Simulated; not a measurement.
# Ag2Pb4, r2SCAN: a self-consistent calculation at fixed positions

Program: an electronic-structure code (development build), plane waves with its own PAW datasets. The cell is a known structure type with other elements put in, at an estimated volume, with no exact symmetry. It was generated, and needn't be a real material.

## Input

Lengths are in Å, energies in eV and positions fractional. Keys for the starting density, mixing and convergence are left out.

```yaml
crystal:
  lattice:
    - [-0.0010812, -0.00080415, 5.9490214]
    - [3.64639367, -3.64645068, 2.97434117]
    - [3.64673074, 3.64570655, -2.97566641]
  atoms:
    - { symbol: Ag, position: [0.250702, 0.986713, 0.992678] }
    - { symbol: Ag, position: [0.767548, 0.006227, 0.010259] }
    - { symbol: Pb, position: [0.656037, 0.506875, 0.806573] }
    - { symbol: Pb, position: [0.150914, 0.192843, 0.511538] }
    - { symbol: Pb, position: [0.347451, 0.498471, 0.185555] }
    - { symbol: Pb, position: [0.861263, 0.797838, 0.513218] }
kpoints:
  mp_grid: { grid: [4, 4, 4], shift: [0.0, 0.0, 0.0] }
magnetization:
  spin_polarized: false
scf:
  occupations: { method: gaussian, width: 0.0252 }
  lower_state_search: "off"
hamiltonian:
  pseudopotentials: { kind: paw }
  xc: r2scan
basis:
  ecutwfc: 500
```

## Result

- Free energy: -62891.0678 eV per cell, -10481.8446 eV per atom (its zero depends on the PAW datasets)
- Energy extrapolated to zero smearing: -62891.0673 eV per cell
- Valence electrons: 94
- k-points at the start of the run: 36
- Spin: not polarised

Electrons near each atom are the smooth valence density's integral over a sphere (radii in Å: Ag 1.40, Pb 1.40). The spheres may overlap, only waves up to 11 Å⁻¹ are summed, and the values aren't ionic charges.

| Atom | Electrons |
|---|---|
| Ag 1 | 18.04 |
| Ag 2 | 18.03 |
| Pb 3 | 11.98 |
| Pb 4 | 11.98 |
| Pb 5 | 11.98 |
| Pb 6 | 11.98 |

Long-wave Fourier components of the smooth valence density, as its integral over the cell times exp(-iG·r), in electrons:

| h k l | d, Å | Re | Im |
|---|---|---|---|
| 0 1 0 | 5.157 | 17.8 | 1.30 |
| 0 0 1 | 5.156 | 18.9 | 1.61 |
| 1 0 -1 | 4.611 | -1.19 | -0.91 |
| 1 1 -1 | 4.610 | 1.33 | 1.37 |
| 1 1 0 | 4.609 | 3.51 | -0.34 |
| 1 0 0 | 4.609 | 2.66 | -0.45 |
| 0 1 1 | 3.647 | 15.4 | 0.60 |
| 0 1 -1 | 3.646 | 16.7 | 0.54 |
| 2 1 -1 | 2.974 | 4.62 | 1.59 |
| 1 -1 -1 | 2.860 | -22.6 | 0.12 |
| 1 0 -2 | 2.860 | 21.0 | 0.22 |
| 1 1 -2 | 2.860 | -21.5 | -0.09 |
| 1 2 -1 | 2.860 | 25.1 | 0.75 |
| 1 2 0 | 2.860 | -16.8 | 0.00 |

This state isn't known to be the ground state.
